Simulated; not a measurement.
# Sr4Ag4As4, PBE: a self-consistent calculation at fixed positions

Program: an electronic-structure code (development build), plane waves with its own PAW datasets. The cell is strained, with displaced atoms. It was generated, and needn't be a real material.

## Input

Lengths are in Å, energies in eV and positions fractional. Keys for the starting density, mixing and convergence are left out.

```yaml
crystal:
  lattice:
    - [6.645249, 3.8578, -0.162144]
    - [-2.266134, 3.946223, 0.011867]
    - [-0.159276, -0.066872, 8.637772]
  atoms:
    - { symbol: Sr, position: [0.015935, 0.996849, 0.002015] }
    - { symbol: Sr, position: [0.503556, 0.503324, 0.999827] }
    - { symbol: Sr, position: [0.014595, 0.983825, 0.503262] }
    - { symbol: Sr, position: [0.509362, 0.500728, 0.494806] }
    - { symbol: Ag, position: [0.170082, 0.488184, 0.744952] }
    - { symbol: Ag, position: [0.666261, 0.016221, 0.745008] }
    - { symbol: Ag, position: [0.337891, 0.994907, 0.248543] }
    - { symbol: Ag, position: [0.823267, 0.480462, 0.24525] }
    - { symbol: As, position: [0.161406, 0.482099, 0.244387] }
    - { symbol: As, position: [0.684538, 0.993093, 0.260609] }
    - { symbol: As, position: [0.349431, 0.003523, 0.740468] }
    - { symbol: As, position: [0.835304, 0.50961, 0.75066] }
kpoints:
  mp_grid: { grid: [3, 4, 2], shift: [0.5, 0.5, 0.0] }
magnetization:
  spin_polarized: false
scf:
  occupations: { method: fermi_dirac }
  lower_state_search: "off"
hamiltonian:
  pseudopotentials: { kind: paw }
  xc: pbe
basis:
  ecutwfc: 420
```

## Result

- Free energy: -63972.9082 eV per cell, -5331.0757 eV per atom (its zero depends on the PAW datasets)
- Energy extrapolated to zero smearing: -63972.9050 eV per cell
- Valence electrons: 176
- k-points at the start of the run: 12
- Spin: not polarised

Electrons near each atom are the smooth valence density's integral over a sphere (radii in Å: Sr 1.40, Ag 1.40, As 1.40). The spheres may overlap, only waves up to 11 Å⁻¹ are summed, and the values aren't ionic charges.

| Atom | Electrons |
|---|---|
| Sr 1 | 8.01 |
| Sr 2 | 8.00 |
| Sr 3 | 8.02 |
| Sr 4 | 8.02 |
| Ag 5 | 18.17 |
| Ag 6 | 18.23 |
| Ag 7 | 18.15 |
| Ag 8 | 18.24 |
| As 9 | 14.12 |
| As 10 | 14.17 |
| As 11 | 14.17 |
| As 12 | 14.12 |

Long-wave Fourier components of the smooth valence density, as the integral over the cell of the density times exp(-iG·r), in electrons:

| h k l | d, Å | Re | Im |
|---|---|---|---|
| 0 0 1 | 8.632 | -1.68 | -0.20 |
| 1 0 0 | 7.679 | -1.09 | 1.27 |
| 1 0 -1 | 5.858 | 0.09 | 0.84 |
| 1 0 1 | 5.624 | 2.40 | -1.91 |
| 0 1 0 | 4.551 | 0.12 | -3.58 |
| 0 0 2 | 4.316 | -84.3 | -3.75 |
| 0 1 1 | 4.034 | -2.26 | -0.40 |
| 0 1 -1 | 4.017 | -2.24 | -0.47 |
| 1 1 0 | 3.923 | -28.5 | -1.30 |
| 1 -1 0 | 3.906 | -28.5 | -0.03 |
| 2 0 0 | 3.840 | -29.5 | -1.28 |
| 1 0 -2 | 3.830 | 3.62 | -1.20 |
| 1 0 2 | 3.698 | -2.05 | -3.54 |
| 1 1 -1 | 3.594 | 13.8 | 1.58 |

This state isn't known to be the ground state.
